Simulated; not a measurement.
# Eu2Cl2Ga4H4, a composed functional: a self-consistent calculation at fixed positions

Program: an electronic-structure code (development build), plane waves with its own PAW datasets. The cell is a known structure type with other elements put in, at an estimated volume. It was generated, and needn't be a real material.

## Input

Lengths are in Å, energies in eV and positions fractional. Keys for the starting density, mixing and convergence are left out.

```yaml
crystal:
  lattice:
    - [6.66119518, 0.0, 0.0]
    - [0.0, 4.08946792, 0.0]
    - [-2.73402977, 0.0, 6.74660565]
  atoms:
    - { symbol: Eu, position: [0.30639, 0.25, 0.12951] }
    - { symbol: Eu, position: [0.69361, 0.75, 0.87049] }
    - { symbol: Cl, position: [0.246, 0.75, 0.4378] }
    - { symbol: Cl, position: [0.754, 0.25, 0.5622] }
    - { symbol: Ga, position: [0.097, 0.75, 0.9173] }
    - { symbol: Ga, position: [0.903, 0.25, 0.0827] }
    - { symbol: Ga, position: [0.568, 0.75, 0.1625] }
    - { symbol: Ga, position: [0.432, 0.25, 0.8375] }
    - { symbol: H, position: [0.067042, 0.75, 0.765217] }
    - { symbol: H, position: [0.932958, 0.25, 0.234783] }
    - { symbol: H, position: [0.684051, 0.75, 0.307563] }
    - { symbol: H, position: [0.315949, 0.25, 0.692437] }
kpoints:
  mp_grid: { grid: [3, 5, 3], shift: [0.0, 0.5, 0.5] }
magnetization:
  spin_polarized: false
scf:
  occupations: { method: fermi_dirac }
  lower_state_search: "off"
hamiltonian:
  pseudopotentials: { kind: paw }
  xc: { exchange: pbe, correlation: none }
total_charge: 2
basis:
  ecutwfc: 420
```

## Result

- Free energy: -34474.2121 eV per cell, -2872.8510 eV per atom (its zero depends on the PAW datasets)
- Energy extrapolated to zero smearing: -34473.8347 eV per cell
- Valence electrons: 102
- k-points at the start of the run: 15
- Spin: not polarised

Electrons near each atom are the smooth valence density's integral over a sphere (radii in Å: Eu 1.40, Cl 1.28, Ga 1.40, H 0.66). The spheres may overlap, only waves up to 11 Å⁻¹ are summed, and the values aren't ionic charges.

| Atom | Electrons |
|---|---|
| Eu 1 | 15.03 |
| Eu 2 | 15.03 |
| Cl 3 | 6.03 |
| Cl 4 | 6.03 |
| Ga 5 | 12.81 |
| Ga 6 | 12.81 |
| Ga 7 | 12.73 |
| Ga 8 | 12.73 |
| H 9 | 1.19 |
| H 10 | 1.19 |
| H 11 | 1.17 |
| H 12 | 1.17 |

Long-wave Fourier components of the smooth valence density, as its integral over the cell times exp(-iG·r), in electrons:

| h k l | d, Å | Re | Im |
|---|---|---|---|
| 0 0 1 | 6.747 | 41.2 | 0.00 |
| 1 0 0 | 6.173 | -10.6 | 0.00 |
| 1 0 -1 | 5.757 | 5.50 | 0.00 |
| 1 0 1 | 3.885 | -5.18 | 0.00 |
| 1 0 -2 | 3.579 | 14.4 | 0.00 |
| 0 1 1 | 3.497 | -5.55 | 0.00 |
| 0 1 -1 | 3.497 | 5.55 | 0.00 |
| 1 1 0 | 3.409 | -9.23 | 0.00 |
| 1 -1 0 | 3.409 | 9.23 | 0.00 |
| 0 0 2 | 3.373 | 3.82 | 0.00 |
| 1 1 -1 | 3.334 | 4.40 | 0.00 |
| 1 -1 -1 | 3.334 | -4.40 | 0.00 |
| 2 0 -1 | 3.318 | 2.81 | 0.00 |
| 2 0 0 | 3.087 | -3.52 | 0.00 |

This state isn't known to be the ground state.
